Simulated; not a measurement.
# Cu2W2O8, PBE +U: a self-consistent calculation at fixed positions

Program: an electronic-structure code (development build), plane waves with its own PAW datasets. The cell matches entry 2101692 of the Crystallography Open Database, at 0.972 times its volume per atom.

## Input

Lengths are in Å, energies in eV and positions fractional. Keys for the starting density, mixing and convergence are left out.

```yaml
crystal:
  lattice:
    - [4.66474249, 0.0, 0.0]
    - [-0.72609852, 5.74386156, 0.0]
    - [-0.21173705, 0.1134012, 4.83250178]
  atoms:
    - { symbol: Cu, position: [0.5065, 0.6608, 0.2555] }
    - { symbol: Cu, position: [0.4935, 0.3392, 0.7445] }
    - { symbol: W, position: [0.9775, 0.1729, 0.2447] }
    - { symbol: W, position: [0.0225, 0.8271, 0.7553] }
    - { symbol: O, position: [0.2635, 0.3802, 0.4015] }
    - { symbol: O, position: [0.7365, 0.6198, 0.5985] }
    - { symbol: O, position: [0.2175, 0.909, 0.4465] }
    - { symbol: O, position: [0.7825, 0.091, 0.5535] }
    - { symbol: O, position: [0.7527, 0.3567, 0.0745] }
    - { symbol: O, position: [0.2473, 0.6433, 0.9255] }
    - { symbol: O, position: [0.7845, 0.8778, 0.0729] }
    - { symbol: O, position: [0.2155, 0.1222, 0.9271] }
kpoints:
  mp_grid: { grid: [4, 3, 4], shift: [0.0, 0.5, 0.0] }
magnetization:
  spin_polarized: true
scf:
  occupations: { method: fermi_dirac }
hamiltonian:
  pseudopotentials: { kind: paw }
  xc: pbe
  hubbard:
    projectors: all-electron-ortho-atomic
    sites: [{ species: W, l: d, u_eff: 3.03 }]
total_charge: 1
basis:
  ecutwfc: 420
```

## Result

- Free energy: -38561.4905 eV per cell, -3213.4575 eV per atom (its zero depends on the PAW datasets)
- Energy extrapolated to zero smearing: -38561.4087 eV per cell
- Valence electrons: 113
- k-points at the start of the run: 26
- Spin: collinear
- Total spin moment of the cell: about 1.7 μB

Electrons near each atom are the smooth valence density's integral over a sphere (radii in Å: Cu 1.40, W 1.40, O 0.95). The spheres may overlap, only waves up to 11 Å⁻¹ are summed, and the values aren't ionic charges. The spin moments are the program's own, from other spheres that don't overlap.

| Atom | Electrons | Spin moment, μB |
|---|---|---|
| Cu 1 | 18.81 | 0.52 |
| Cu 2 | 18.81 | 0.52 |
| W 3 | 13.71 | 0.01 |
| W 4 | 13.71 | 0.01 |
| O 5 | 5.75 | 0.10 |
| O 6 | 5.75 | 0.10 |
| O 7 | 5.76 | 0.04 |
| O 8 | 5.76 | 0.04 |
| O 9 | 5.77 | 0.06 |
| O 10 | 5.77 | 0.06 |
| O 11 | 5.78 | 0.06 |
| O 12 | 5.78 | 0.06 |

Long-wave Fourier components of the smooth valence density, as its integral over the cell times exp(-iG·r), in electrons:

| h k l | d, Å | Re | Im |
|---|---|---|---|
| 0 1 0 | 5.742 | -5.60 | 0.00 |
| 0 0 1 | 4.832 | -0.16 | 0.00 |
| 1 0 0 | 4.624 | -9.49 | 0.00 |
| 1 -1 0 | 3.842 | 27.9 | 0.00 |
| 0 1 1 | 3.741 | 8.19 | 0.00 |
| 0 1 -1 | 3.655 | -8.80 | 0.00 |
| 1 0 -1 | 3.411 | -1.00 | 0.00 |
| 1 1 0 | 3.401 | 27.5 | 0.00 |
| 1 0 1 | 3.275 | 5.59 | 0.00 |
| 1 -1 -1 | 3.083 | -40.5 | 0.00 |
| 1 -1 1 | 2.938 | 34.5 | 0.00 |
| 0 2 0 | 2.871 | -17.5 | 0.00 |
| 1 1 -1 | 2.802 | 32.4 | 0.00 |
| 1 1 1 | 2.761 | -31.5 | 0.00 |

This state isn't known to be the ground state.
